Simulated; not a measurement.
# CsC5O5, PBE: a self-consistent calculation at fixed positions

Program: an electronic-structure code (development build), plane waves with its own PAW datasets. The system is an isolated atom, molecule or cluster in a periodic box.

## Input

Lengths are in Å, energies in eV and positions fractional. Keys for the starting density, mixing and convergence are left out.

```yaml
crystal:
  lattice:
    - [16.612153, 0.0, 0.0]
    - [0.0, 16.612153, 0.0]
    - [0.0, 0.0, 16.612153]
  atoms:
    - { symbol: Cs, position: [0.5, 0.5, 0.5], spin: 2.0 }
    - { symbol: C, position: [0.679679259, 0.5, 0.5] }
    - { symbol: O, position: [0.748905685, 0.5, 0.5] }
    - { symbol: C, position: [0.410160371, 0.655606803, 0.5] }
    - { symbol: O, position: [0.375547158, 0.715558646, 0.5] }
    - { symbol: C, position: [0.410160371, 0.344393197, 0.5] }
    - { symbol: O, position: [0.375547158, 0.284441354, 0.5] }
    - { symbol: C, position: [0.5, 0.5, 0.679679259] }
    - { symbol: O, position: [0.5, 0.5, 0.748905685] }
    - { symbol: C, position: [0.5, 0.5, 0.320320741] }
    - { symbol: O, position: [0.5, 0.5, 0.251094315] }
kpoints:
  mp_grid: { grid: [1, 1, 1], shift: [0.0, 0.0, 0.0] }
magnetization:
  spin_polarized: true
scf:
  occupations: { method: fermi_dirac, width: 0.0494 }
hamiltonian:
  pseudopotentials: { kind: paw }
  xc: pbe
basis:
  ecutwfc: 420
total_charge: 1
```

## Result

- Free energy: -9750.6175 eV per cell, -886.4198 eV per atom (its zero depends on the PAW datasets)
- Energy extrapolated to zero smearing: -9750.6175 eV per cell
- Valence electrons: 58
- k-points at the start of the run: 1
- Spin: collinear, with every site's spin moment under 0.01 μB

Electrons near each atom are the smooth valence density's integral over a sphere (radii in Å: Cs 1.40, C 1.06, O 0.95). The spheres may overlap, only waves up to 11 Å⁻¹ are summed, and the values aren't ionic charges.

| Atom | Electrons |
|---|---|
| Cs 1 | 6.74 |
| C 2 | 4.66 |
| O 3 | 5.92 |
| C 4 | 4.66 |
| O 5 | 5.92 |
| C 6 | 4.66 |
| O 7 | 5.92 |
| C 8 | 4.66 |
| O 9 | 5.92 |
| C 10 | 4.66 |
| O 11 | 5.92 |

Long-wave Fourier components of the smooth valence density, as its integral over the cell times exp(-iG·r), in electrons:

| h k l | d, Å | Re | Im |
|---|---|---|---|
| 0 0 1 | 16.612 | -40.9 | 0.00 |
| 0 1 0 | 16.612 | -44.3 | 0.00 |
| 1 0 0 | 16.612 | -44.3 | -3.07 |
| 0 1 1 | 11.747 | 27.6 | 0.00 |
| 0 1 -1 | 11.747 | 27.6 | 0.00 |
| 1 0 1 | 11.747 | 27.6 | 3.02 |
| 1 0 -1 | 11.747 | 27.6 | 3.02 |
| 1 1 0 | 11.747 | 34.2 | -5.24 |
| 1 -1 0 | 11.747 | 34.2 | -5.24 |
| 1 1 1 | 9.591 | -17.8 | 5.17 |
| 1 1 -1 | 9.591 | -17.8 | 5.17 |
| 1 -1 1 | 9.591 | -17.8 | 5.17 |
| 1 -1 -1 | 9.591 | -17.8 | 5.17 |
| 0 0 2 | 8.306 | 19.5 | 0.00 |

This state isn't known to be the ground state.
